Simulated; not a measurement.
# O7Be4Te, PBEsol: a self-consistent calculation at fixed positions

Program: an electronic-structure code (development build), plane waves with its own PAW datasets. The cell is strained, with displaced atoms. It was generated, and needn't be a real material.

## Input

Lengths are in Å, energies in eV and positions fractional. Keys for the starting density, mixing and convergence are left out.

```yaml
crystal:
  lattice:
    - [0.04306, 3.677892, 3.663486]
    - [3.736979, 0.005445, 3.701101]
    - [3.730582, 3.709109, 0.011842]
  atoms:
    - { symbol: O, position: [0.745202, 0.73773, 0.757677] }
    - { symbol: O, position: [0.759786, 0.257311, 0.251078] }
    - { symbol: O, position: [0.762174, 0.239776, 0.746485] }
    - { symbol: O, position: [0.241798, 0.750635, 0.738195] }
    - { symbol: O, position: [0.270884, 0.74376, 0.246132] }
    - { symbol: O, position: [0.741322, 0.760877, 0.254748] }
    - { symbol: O, position: [0.245223, 0.260756, 0.748419] }
    - { symbol: Be, position: [0.639502, 0.624399, 0.642623] }
    - { symbol: Be, position: [0.134907, 0.653719, 0.605761] }
    - { symbol: Be, position: [0.615417, 0.617327, 0.134223] }
    - { symbol: Be, position: [0.638384, 0.104812, 0.628414] }
    - { symbol: Te, position: [0.025844, 0.99866, 0.97171] }
kpoints:
  mp_grid: { grid: [4, 4, 4], shift: [0.0, 0.0, 0.5] }
magnetization:
  spin_polarized: false
scf:
  occupations: { method: fermi_dirac }
  lower_state_search: "off"
hamiltonian:
  pseudopotentials: { kind: paw }
  xc: pbesol
basis:
  ecutwfc: 420
```

## Result

- Free energy: -11195.5540 eV per cell, -932.9628 eV per atom (its zero depends on the PAW datasets)
- Energy extrapolated to zero smearing: -11195.5540 eV per cell
- Valence electrons: 66
- k-points at the start of the run: 32
- Spin: not polarised

Electrons near each atom are the smooth valence density's integral over a sphere (radii in Å: O 0.95, Be 1.31, Te 1.40). The spheres may overlap, only waves up to 11 Å⁻¹ are summed, and the values aren't ionic charges.

| Atom | Electrons |
|---|---|
| O 1 | 6.05 |
| O 2 | 5.89 |
| O 3 | 5.97 |
| O 4 | 6.03 |
| O 5 | 5.99 |
| O 6 | 5.86 |
| O 7 | 5.96 |
| Be 8 | 5.14 |
| Be 9 | 5.47 |
| Be 10 | 5.66 |
| Be 11 | 4.84 |
| Te 12 | 16.07 |

Long-wave Fourier components of the smooth valence density, as the integral over the cell of the density times exp(-iG·r), in electrons:

| h k l | d, Å | Re | Im |
|---|---|---|---|
| 1 1 1 | 4.287 | 9.00 | -6.47 |
| 0 1 0 | 4.279 | 9.85 | 6.85 |
| 0 0 1 | 4.269 | 9.59 | 8.46 |
| 1 0 0 | 4.221 | 10.0 | 4.88 |
| 0 1 1 | 3.712 | 15.1 | 1.71 |
| 1 0 1 | 3.691 | 15.2 | 1.72 |
| 1 1 0 | 3.676 | 15.4 | -2.75 |
| 1 1 2 | 2.630 | 3.85 | 1.19 |
| 1 2 1 | 2.630 | 4.08 | 2.01 |
| 0 1 -1 | 2.614 | 3.82 | -1.29 |
| 1 -1 0 | 2.604 | 3.84 | 0.44 |
| 2 1 1 | 2.595 | 3.82 | 0.55 |
| 1 0 -1 | 2.595 | 3.42 | -3.54 |
| 1 2 2 | 2.248 | 8.02 | 4.71 |

This state isn't known to be the ground state.
